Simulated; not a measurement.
# Pb, a composed functional: a self-consistent calculation at fixed positions

Program: an electronic-structure code (development build), plane waves with its own PAW datasets. The cell matches entry 2300256 of the Crystallography Open Database, at 1.031 times its volume per atom.

## Input

Lengths are in Å, energies in eV and positions fractional. Keys for the starting density, mixing and convergence are left out.

```yaml
crystal:
  lattice:
    - [0.0, 2.48030775, 2.48030775]
    - [2.48032795, 0.0, 2.48030775]
    - [2.48032795, 2.48030775, 0.0]
  atoms:
    - { symbol: Pb, position: [0.0, 0.0, 0.0] }
kpoints:
  mp_grid: { grid: [6, 6, 6], shift: [0.0, 0.0, 0.0] }
magnetization:
  spin_polarized: false
scf:
  occupations: { method: fermi_dirac }
  lower_state_search: "off"
hamiltonian:
  pseudopotentials: { kind: paw }
  xc: { exchange: r2scan, correlation: pbe }
basis:
  ecutwfc: 500
```

## Result

- Free energy: -11918.9363 eV per cell, -11918.9363 eV per atom (its zero depends on the PAW datasets)
- Energy extrapolated to zero smearing: -11918.9198 eV per cell
- Valence electrons: 14
- k-points at the start of the run: 30
- Spin: not polarised

Electrons near each atom are the smooth valence density's integral over a sphere (radii in Å: Pb 1.40). The spheres may overlap, only waves up to 11 Å⁻¹ are summed, and the values aren't ionic charges.

| Atom | Electrons |
|---|---|
| Pb 1 | 11.96 |

Long-wave Fourier components of the smooth valence density, as its integral over the cell times exp(-iG·r), in electrons:

| h k l | d, Å | Re | Im |
|---|---|---|---|
| 0 0 1 | 2.864 | 7.11 | 0.00 |
| 0 1 0 | 2.864 | 7.11 | 0.00 |
| 1 0 0 | 2.864 | 7.11 | 0.00 |
| 1 1 1 | 2.864 | 7.11 | 0.00 |
| 0 1 1 | 2.480 | 5.94 | 0.00 |
| 1 1 0 | 2.480 | 5.94 | 0.00 |
| 1 0 1 | 2.480 | 5.94 | 0.00 |
| 1 0 -1 | 1.754 | 3.34 | 0.00 |
| 1 -1 0 | 1.754 | 3.34 | 0.00 |
| 1 1 2 | 1.754 | 3.34 | 0.00 |
| 1 2 1 | 1.754 | 3.34 | 0.00 |
| 0 1 -1 | 1.754 | 3.34 | 0.00 |
| 2 1 1 | 1.754 | 3.34 | 0.00 |
| 1 -1 -1 | 1.496 | 2.27 | 0.00 |

This state isn't known to be the ground state.
